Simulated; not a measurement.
# BaNd2NiO5, r2SCAN: a self-consistent calculation at fixed positions

Program: an electronic-structure code (development build), plane waves with its own PAW datasets. The cell is strained, with displaced atoms. It was generated, and needn't be a real material.

## Input

Lengths are in Å, energies in eV and positions fractional. Keys for the starting density, mixing and convergence are left out.

```yaml
crystal:
  lattice:
    - [0.032959, 5.939135, -0.025738]
    - [3.894432, 0.021275, -0.009794]
    - [1.978594, 3.005476, -5.766539]
  atoms:
    - { symbol: Ba, position: [0.015539, 0.028192, 0.982422] }
    - { symbol: Nd, position: [0.700306, 0.192252, 0.592953] }
    - { symbol: Nd, position: [0.295072, 0.823912, 0.395668] }
    - { symbol: Ni, position: [0.532573, 0.49488, 0.979491] }
    - { symbol: O, position: [0.120144, 0.344665, 0.30188] }
    - { symbol: O, position: [0.615441, 0.388141, 0.268812] }
    - { symbol: O, position: [0.883074, 0.635859, 0.728683] }
    - { symbol: O, position: [0.380625, 0.633361, 0.695632] }
    - { symbol: O, position: [0.474248, 0.953273, 0.037089] }
kpoints:
  mp_grid: { grid: [4, 5, 3], shift: [0.0, 0.0, 0.0] }
magnetization:
  spin_polarized: false
scf:
  occupations: { method: fermi_dirac }
  lower_state_search: standard
hamiltonian:
  pseudopotentials: { kind: paw }
  xc: r2scan
basis:
  ecutwfc: 500
```

## Result

- Free energy: -29349.0675 eV per cell, -3261.0075 eV per atom (its zero depends on the PAW datasets)
- Energy extrapolated to zero smearing: -29348.7145 eV per cell
- Valence electrons: 86
- k-points at the start of the run: 31
- Spin: not polarised

Electrons near each atom are the smooth valence density's integral over a sphere (radii in Å: Ba 1.40, Nd 1.40, Ni 1.38, O 0.95). The spheres may overlap, only waves up to 11 Å⁻¹ are summed, and the values aren't ionic charges.

| Atom | Electrons |
|---|---|
| Ba 1 | 7.34 |
| Nd 2 | 11.53 |
| Nd 3 | 11.76 |
| Ni 4 | 17.89 |
| O 5 | 5.66 |
| O 6 | 5.64 |
| O 7 | 5.68 |
| O 8 | 5.66 |
| O 9 | 5.78 |

Long-wave Fourier components of the smooth valence density, as its integral over the cell times exp(-iG·r), in electrons:

| h k l | d, Å | Re | Im |
|---|---|---|---|
| 0 0 1 | 5.749 | 5.93 | 0.89 |
| 1 0 1 | 5.295 | -21.7 | 3.52 |
| 1 0 0 | 5.258 | -20.9 | 1.45 |
| 0 1 1 | 3.694 | -13.2 | -2.44 |
| 0 1 0 | 3.683 | -12.2 | -0.08 |
| 1 1 1 | 3.273 | -2.55 | -2.43 |
| 1 -1 0 | 3.240 | -0.06 | -3.31 |
| 1 0 2 | 3.233 | -2.99 | 3.60 |
| 1 0 -1 | 3.207 | -2.43 | 2.63 |
| 2 0 1 | 2.969 | 15.8 | -2.92 |
| 0 0 2 | 2.874 | 8.37 | 2.16 |
| 1 1 2 | 2.855 | 23.0 | -1.13 |
| 1 1 0 | 2.833 | 21.4 | -6.29 |
| 1 -1 1 | 2.823 | 20.7 | -1.42 |

This state isn't known to be the ground state.
